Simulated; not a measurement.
# Se6Ca4Sn2, r2SCAN with spin-orbit coupling: a self-consistent calculation at fixed positions

Program: an electronic-structure code (development build), plane waves with its own PAW datasets. The cell is a known structure type with other elements put in, at an estimated volume. It was generated, and needn't be a real material.

## Input

Lengths are in Å, energies in eV and positions fractional. Keys for the starting density, mixing and convergence are left out.

```yaml
crystal:
  lattice:
    - [0.0, 6.911949, 0.0]
    - [6.768567, -3.455975, 0.0]
    - [1.639664, 3.455975, -8.364319]
  atoms:
    - { symbol: Se, position: [0.9242, 0.1219, 0.2735] }
    - { symbol: Se, position: [0.0758, 0.8781, 0.7265] }
    - { symbol: Se, position: [0.2547, 0.5, 0.5] }
    - { symbol: Se, position: [0.7453, 0.5, 0.5] }
    - { symbol: Ca, position: [0.2186, 0.3031, 0.8659] }
    - { symbol: Ca, position: [0.7814, 0.6969, 0.1341] }
    - { symbol: Sn, position: [0.0671, 0.4465, 0.3123] }
    - { symbol: Sn, position: [0.9329, 0.5535, 0.6877] }
    - { symbol: Ca, position: [0.6264, 0.9348, 0.682] }
    - { symbol: Ca, position: [0.3736, 0.0652, 0.318] }
    - { symbol: Se, position: [0.3019, 0.6898, 0.086] }
    - { symbol: Se, position: [0.6981, 0.3102, 0.914] }
kpoints:
  mp_grid: { grid: [3, 3, 2], shift: [0.5, 0.5, 0.0] }
magnetization:
  noncollinear: true
  spin_orbit: true
scf:
  occupations: { method: fermi_dirac }
hamiltonian:
  pseudopotentials: { kind: paw_fr }
  xc: r2scan
basis:
  ecutwfc: 500
```

## Result

- Free energy: -52196.6472 eV per cell, -4349.7206 eV per atom (its zero depends on the PAW datasets)
- Energy extrapolated to zero smearing: -52196.5309 eV per cell
- Valence electrons: 164
- k-points at the start of the run: 10
- Spin: spinor wavefunctions, with every site's spin moment under 0.01 μB

Electrons near each atom are the smooth valence density's integral over a sphere (radii in Å: Se 1.40, Ca 1.40, Sn 1.40). The spheres may overlap, only waves up to 11 Å⁻¹ are summed, and the values aren't ionic charges.

| Atom | Electrons |
|---|---|
| Se 1 | 15.19 |
| Se 2 | 15.19 |
| Se 3 | 15.18 |
| Se 4 | 15.18 |
| Ca 5 | 8.22 |
| Ca 6 | 8.22 |
| Sn 7 | 12.78 |
| Sn 8 | 12.78 |
| Ca 9 | 8.21 |
| Ca 10 | 8.21 |
| Se 11 | 15.17 |
| Se 12 | 15.17 |

Long-wave Fourier components of the smooth valence density, as its integral over the cell times exp(-iG·r), in electrons:

| h k l | d, Å | Re | Im |
|---|---|---|---|
| 0 0 1 | 8.364 | -14.1 | 0.00 |
| 0 1 0 | 6.642 | -32.4 | 0.00 |
| 1 0 1 | 5.930 | -20.7 | 0.00 |
| 1 -1 0 | 5.930 | -20.7 | 0.00 |
| 0 1 1 | 5.770 | 7.72 | 0.00 |
| 1 0 0 | 5.599 | 28.2 | 0.00 |
| 1 -1 1 | 5.599 | 28.3 | 0.00 |
| 0 1 -1 | 4.774 | 22.1 | 0.00 |
| 1 0 2 | 4.321 | -32.6 | 0.00 |
| 1 -1 -1 | 4.321 | -32.6 | 0.00 |
| 0 0 2 | 4.182 | -11.9 | 0.00 |
| 1 0 -1 | 3.954 | -3.69 | 0.00 |
| 1 -1 2 | 3.954 | -3.70 | 0.00 |
| 0 1 2 | 3.893 | 5.48 | 0.00 |

A later search on this cell and these settings reached a state 1.4 meV per atom lower, so the state above isn't the ground state.
